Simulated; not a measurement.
# S4GaInNa, r2SCAN: a self-consistent calculation at fixed positions

Program: an electronic-structure code (development build), plane waves with its own PAW datasets. The cell is a known structure type with other elements put in, at an estimated volume. It was generated, and needn't be a real material.

## Input

Lengths are in Å, energies in eV and positions fractional. Keys for the starting density, mixing and convergence are left out.

```yaml
crystal:
  lattice:
    - [3.853648, 0.0, 0.0]
    - [-1.926824, 3.337357, 0.0]
    - [0.0, 0.0, 12.525586]
  atoms:
    - { symbol: S, position: [0.0, 0.0, 0.342] }
    - { symbol: S, position: [0.3333, 0.6667, 0.102] }
    - { symbol: Ga, position: [0.3333, 0.6667, 0.286] }
    - { symbol: In, position: [0.3333, 0.6667, 0.804] }
    - { symbol: Na, position: [0.0, 0.0, 0.537] }
    - { symbol: S, position: [0.6667, 0.3333, 0.923] }
    - { symbol: S, position: [0.3333, 0.6667, 0.611] }
kpoints:
  mp_grid: { grid: [5, 5, 2], shift: [0.0, 0.0, 0.5] }
magnetization:
  spin_polarized: false
scf:
  occupations: { method: fermi_dirac }
  lower_state_search: "off"
hamiltonian:
  pseudopotentials: { kind: paw }
  xc: r2scan
basis:
  ecutwfc: 500
```

## Result

- Free energy: -14516.6225 eV per cell, -2073.8032 eV per atom (its zero depends on the PAW datasets)
- Energy extrapolated to zero smearing: -14516.5703 eV per cell
- Valence electrons: 59
- k-points at the start of the run: 15
- Spin: not polarised

Electrons near each atom are the smooth valence density's integral over a sphere (radii in Å: S 1.32, Ga 1.40, In 1.40, Na 1.40). The spheres may overlap, only waves up to 11 Å⁻¹ are summed, and the values aren't ionic charges.

| Atom | Electrons |
|---|---|
| S 1 | 5.46 |
| S 2 | 5.01 |
| Ga 3 | 12.16 |
| In 4 | 11.36 |
| Na 5 | 8.77 |
| S 6 | 5.14 |
| S 7 | 5.41 |

Long-wave Fourier components of the smooth valence density, as its integral over the cell times exp(-iG·r), in electrons:

| h k l | d, Å | Re | Im |
|---|---|---|---|
| 0 0 1 | 12.526 | -5.03 | -0.34 |
| 0 0 2 | 6.263 | -8.57 | 6.97 |
| 0 0 3 | 4.175 | -2.34 | 11.2 |
| 1 -1 0 | 3.337 | -3.35 | 18.0 |
| 0 1 0 | 3.337 | -3.33 | 18.0 |
| 1 0 0 | 3.337 | -3.33 | -18.0 |
| 1 -1 1 | 3.225 | -7.44 | -2.75 |
| 1 -1 -1 | 3.225 | -12.3 | -0.78 |
| 0 1 1 | 3.225 | -7.44 | -2.75 |
| 0 1 -1 | 3.225 | -12.3 | -0.78 |
| 1 0 1 | 3.225 | -12.3 | 0.78 |
| 1 0 -1 | 3.225 | -7.44 | 2.75 |
| 0 0 4 | 3.131 | 3.15 | -22.2 |
| 1 -1 2 | 2.945 | 9.24 | -15.7 |

This state isn't known to be the ground state.
